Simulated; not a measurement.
# O3Tb2, LDA with spin-orbit coupling: a self-consistent calculation at fixed positions

Program: an electronic-structure code (development build), plane waves with its own PAW datasets. The cell is a known structure type with other elements put in, at an estimated volume. It was generated, and needn't be a real material.

## Input

Lengths are in Å, energies in eV and positions fractional. Keys for the starting density, mixing and convergence are left out.

```yaml
crystal:
  lattice:
    - [1.936697, 3.354455, 0.0]
    - [-1.936697, 3.354455, 0.0]
    - [0.0, 0.0, 5.972419]
  atoms:
    - { symbol: O, position: [0.0, 0.0, 0.0] }
    - { symbol: O, position: [0.3333, 0.3334, 0.6488] }
    - { symbol: O, position: [0.6667, 0.6666, 0.3512] }
    - { symbol: Tb, position: [0.3333, 0.3334, 0.2422], spin: 6, spin_axis: [-0.25113, -0.54542, -0.79965] }
    - { symbol: Tb, position: [0.6667, 0.6666, 0.7578], spin: 6, spin_axis: [-0.25113, -0.54542, -0.79965] }
kpoints:
  mp_grid: { grid: [5, 5, 3], shift: [0.0, 0.0, 0.0] }
magnetization:
  noncollinear: true
  spin_orbit: true
scf:
  occupations: { method: fermi_dirac }
hamiltonian:
  pseudopotentials: { kind: paw_fr }
  xc: lda
basis:
  ecutwfc: 420
```

## Result

- Free energy: -21163.8312 eV per cell, -4232.7662 eV per atom (its zero depends on the PAW datasets)
- Energy extrapolated to zero smearing: -21163.6288 eV per cell
- Valence electrons: 56
- k-points at the start of the run: 38
- Spin: spinor wavefunctions
- Total spin moment of the cell: about (0.0, -11.6, -2.6) μB

Electrons near each atom are the smooth valence density's integral over a sphere (radii in Å: O 0.95, Tb 1.40). The spheres may overlap, only waves up to 11 Å⁻¹ are summed, and the values aren't ionic charges. The spin moments are the program's own, under a smooth weight round each atom that overlaps its neighbours', so an atom can show some of a neighbour's spin and they needn't add up to the total.

| Atom | Electrons | Spin moment (x, y, z), μB |
|---|---|---|
| O 1 | 5.53 | 0.00, -0.07, -0.02 |
| O 2 | 5.63 | 0.00, -0.16, -0.04 |
| O 3 | 5.63 | 0.00, -0.16, -0.04 |
| Tb 4 | 16.71 | -0.01, -5.49, -1.26 |
| Tb 5 | 16.71 | -0.01, -5.49, -1.26 |

Long-wave Fourier components of the smooth valence density, as its integral over the cell times exp(-iG·r), in electrons:

| h k l | d, Å | Re | Im |
|---|---|---|---|
| 0 0 1 | 5.972 | 0.50 | 0.00 |
| 0 1 0 | 3.354 | -12.5 | 0.00 |
| 1 0 0 | 3.354 | -12.5 | 0.00 |
| 1 1 0 | 3.354 | -12.5 | 0.00 |
| 0 0 2 | 2.986 | -21.1 | 0.00 |
| 0 1 1 | 2.925 | -6.72 | 0.00 |
| 0 1 -1 | 2.925 | 19.9 | 0.00 |
| 1 0 1 | 2.925 | -6.73 | 0.00 |
| 1 0 -1 | 2.925 | 19.9 | 0.00 |
| 1 1 1 | 2.925 | 19.9 | 0.00 |
| 1 1 -1 | 2.925 | -6.74 | 0.00 |
| 0 1 2 | 2.230 | 5.93 | 0.00 |
| 0 1 -2 | 2.230 | 20.4 | 0.00 |
| 1 0 2 | 2.230 | 5.91 | 0.00 |

This state isn't known to be the ground state. An open f shell has many self-consistent states, and a run often ends in a higher one.
